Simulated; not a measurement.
# O2N4H8C2, r2SCAN: a self-consistent calculation at fixed positions

Program: an electronic-structure code (development build), plane waves with its own PAW datasets. The cell is strained, with displaced atoms. It was generated, and needn't be a real material.

## Input

Lengths are in Å, energies in eV and positions fractional. Keys for the starting density, mixing and convergence are left out.

```yaml
crystal:
  lattice:
    - [5.685776, 0.016473, 0.026047]
    - [0.016473, 5.74884, 0.080756]
    - [0.021882, 0.067842, 4.776993]
  atoms:
    - { symbol: O, position: [0.000788, 0.513913, 0.592188] }
    - { symbol: O, position: [0.515889, 0.008675, 0.407035] }
    - { symbol: "N", position: [0.150592, 0.636566, 0.184944] }
    - { symbol: "N", position: [0.653505, 0.841109, 0.819247] }
    - { symbol: "N", position: [0.853422, 0.350747, 0.178253] }
    - { symbol: "N", position: [0.361122, 0.1446, 0.822546] }
    - { symbol: H, position: [0.247767, 0.750545, 0.290432] }
    - { symbol: H, position: [0.75151, 0.748617, 0.71808] }
    - { symbol: H, position: [0.762982, 0.236173, 0.263523] }
    - { symbol: H, position: [0.259782, 0.24945, 0.701279] }
    - { symbol: H, position: [0.144783, 0.649556, 0.967132] }
    - { symbol: H, position: [0.630251, 0.867435, 0.05707] }
    - { symbol: H, position: [0.860169, 0.35509, 0.974516] }
    - { symbol: H, position: [0.358258, 0.144103, 0.017808] }
    - { symbol: C, position: [0.996445, 0.510797, 0.329285] }
    - { symbol: C, position: [0.498091, 0.014758, 0.653868] }
kpoints:
  mp_grid: { grid: [3, 3, 4], shift: [0.5, 0.5, 0.5] }
magnetization:
  spin_polarized: false
scf:
  occupations: { method: fermi_dirac }
  lower_state_search: "off"
hamiltonian:
  pseudopotentials: { kind: paw }
  xc: r2scan
basis:
  ecutwfc: 500
```

## Result

- Free energy: -3308.5465 eV per cell, -206.7842 eV per atom (its zero depends on the PAW datasets)
- Energy extrapolated to zero smearing: -3308.5465 eV per cell
- Valence electrons: 48
- k-points at the start of the run: 18
- Spin: not polarised

Electrons near each atom are the smooth valence density's integral over a sphere (radii in Å: O 0.95, N 1.02, H 0.66, C 1.06). The spheres may overlap, only waves up to 11 Å⁻¹ are summed, and the values aren't ionic charges.

| Atom | Electrons |
|---|---|
| O 1 | 5.99 |
| O 2 | 6.10 |
| N 3 | 5.67 |
| N 4 | 5.39 |
| N 5 | 5.64 |
| N 6 | 5.72 |
| H 7 | 0.96 |
| H 8 | 1.16 |
| H 9 | 1.15 |
| H 10 | 0.96 |
| H 11 | 0.89 |
| H 12 | 0.72 |
| H 13 | 1.03 |
| H 14 | 1.11 |
| C 15 | 5.44 |
| C 16 | 5.52 |

Long-wave Fourier components of the smooth valence density, as its integral over the cell times exp(-iG·r), in electrons:

| h k l | d, Å | Re | Im |
|---|---|---|---|
| 0 1 0 | 5.747 | -0.33 | 0.11 |
| 1 0 0 | 5.686 | -0.08 | 0.80 |
| 0 0 1 | 4.775 | -2.37 | -0.24 |
| 1 1 0 | 4.053 | -22.6 | 1.67 |
| 1 -1 0 | 4.031 | -22.4 | -0.37 |
| 0 1 1 | 3.725 | -0.67 | 6.70 |
| 1 0 1 | 3.673 | 0.18 | -7.25 |
| 1 0 -1 | 3.640 | -0.11 | 6.93 |
| 0 1 -1 | 3.623 | 0.19 | -7.27 |
| 1 1 1 | 3.131 | 7.09 | -11.3 |
| 1 -1 -1 | 3.101 | 5.82 | -10.1 |
| 1 -1 1 | 3.060 | 7.85 | 10.7 |
| 1 1 -1 | 3.051 | 6.67 | 8.54 |
| 0 2 0 | 2.873 | 6.29 | -2.25 |

This state isn't known to be the ground state.
